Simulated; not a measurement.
# ScSi12, a composed functional: a self-consistent calculation at fixed positions

Program: an electronic-structure code (development build), plane waves with its own PAW datasets. The cell is a known structure type with other elements put in, at an estimated volume. It was generated, and needn't be a real material.

## Input

Lengths are in Å, energies in eV and positions fractional. Keys for the starting density, mixing and convergence are left out.

```yaml
crystal:
  lattice:
    - [0.0, 4.758473, 4.758473]
    - [4.758473, 0.0, 4.758473]
    - [4.758473, 4.758473, 0.0]
  atoms:
    - { symbol: Sc, position: [0.0, 0.0, 0.0] }
    - { symbol: Si, position: [0.837, 0.5, 0.5] }
    - { symbol: Si, position: [0.837, 0.5, 0.163] }
    - { symbol: Si, position: [0.5, 0.837, 0.163] }
    - { symbol: Si, position: [0.5, 0.837, 0.5] }
    - { symbol: Si, position: [0.163, 0.5, 0.5] }
    - { symbol: Si, position: [0.5, 0.163, 0.5] }
    - { symbol: Si, position: [0.5, 0.163, 0.837] }
    - { symbol: Si, position: [0.163, 0.5, 0.837] }
    - { symbol: Si, position: [0.163, 0.837, 0.5] }
    - { symbol: Si, position: [0.5, 0.5, 0.837] }
    - { symbol: Si, position: [0.5, 0.5, 0.163] }
    - { symbol: Si, position: [0.837, 0.163, 0.5] }
kpoints:
  mp_grid: { grid: [4, 4, 4], shift: [0.0, 0.0, 0.0] }
magnetization:
  spin_polarized: false
scf:
  occupations: { method: fermi_dirac, width: 0.099 }
  lower_state_search: "off"
hamiltonian:
  pseudopotentials: { kind: paw }
  xc: { exchange: r2scan, correlation: pbe }
basis:
  ecutwfc: 500
```

## Result

- Free energy: -9797.4138 eV per cell, -753.6472 eV per atom (its zero depends on the PAW datasets)
- Energy extrapolated to zero smearing: -9797.3160 eV per cell
- Valence electrons: 59
- k-points at the start of the run: 8
- Spin: not polarised

Electrons near each atom are the smooth valence density's integral over a sphere (radii in Å: Sc 1.40, Si 1.40). The spheres may overlap, only waves up to 11 Å⁻¹ are summed, and the values aren't ionic charges.

| Atom | Electrons |
|---|---|
| Sc 1 | 9.08 |
| Si 2 | 4.11 |
| Si 3 | 4.11 |
| Si 4 | 4.11 |
| Si 5 | 4.11 |
| Si 6 | 4.11 |
| Si 7 | 4.11 |
| Si 8 | 4.11 |
| Si 9 | 4.11 |
| Si 10 | 4.11 |
| Si 11 | 4.11 |
| Si 12 | 4.11 |
| Si 13 | 4.11 |

Long-wave Fourier components of the smooth valence density, as its integral over the cell times exp(-iG·r), in electrons:

| h k l | d, Å | Re | Im |
|---|---|---|---|
| 0 0 1 | 5.495 | 0.86 | 0.00 |
| 0 1 0 | 5.495 | 0.86 | 0.00 |
| 1 0 0 | 5.495 | 0.86 | 0.00 |
| 1 1 1 | 5.495 | 0.86 | 0.00 |
| 0 1 1 | 4.758 | 7.83 | 0.00 |
| 1 0 1 | 4.758 | 7.83 | 0.00 |
| 1 1 0 | 4.758 | 7.83 | 0.00 |
| 0 1 -1 | 3.365 | 2.13 | 0.00 |
| 1 0 -1 | 3.365 | 2.13 | 0.00 |
| 1 1 2 | 3.365 | 2.13 | 0.00 |
| 1 -1 0 | 3.365 | 2.13 | 0.00 |
| 1 2 1 | 3.365 | 2.13 | 0.00 |
| 2 1 1 | 3.365 | 2.13 | 0.00 |
| 0 1 2 | 2.869 | 8.79 | 0.00 |

This state isn't known to be the ground state.
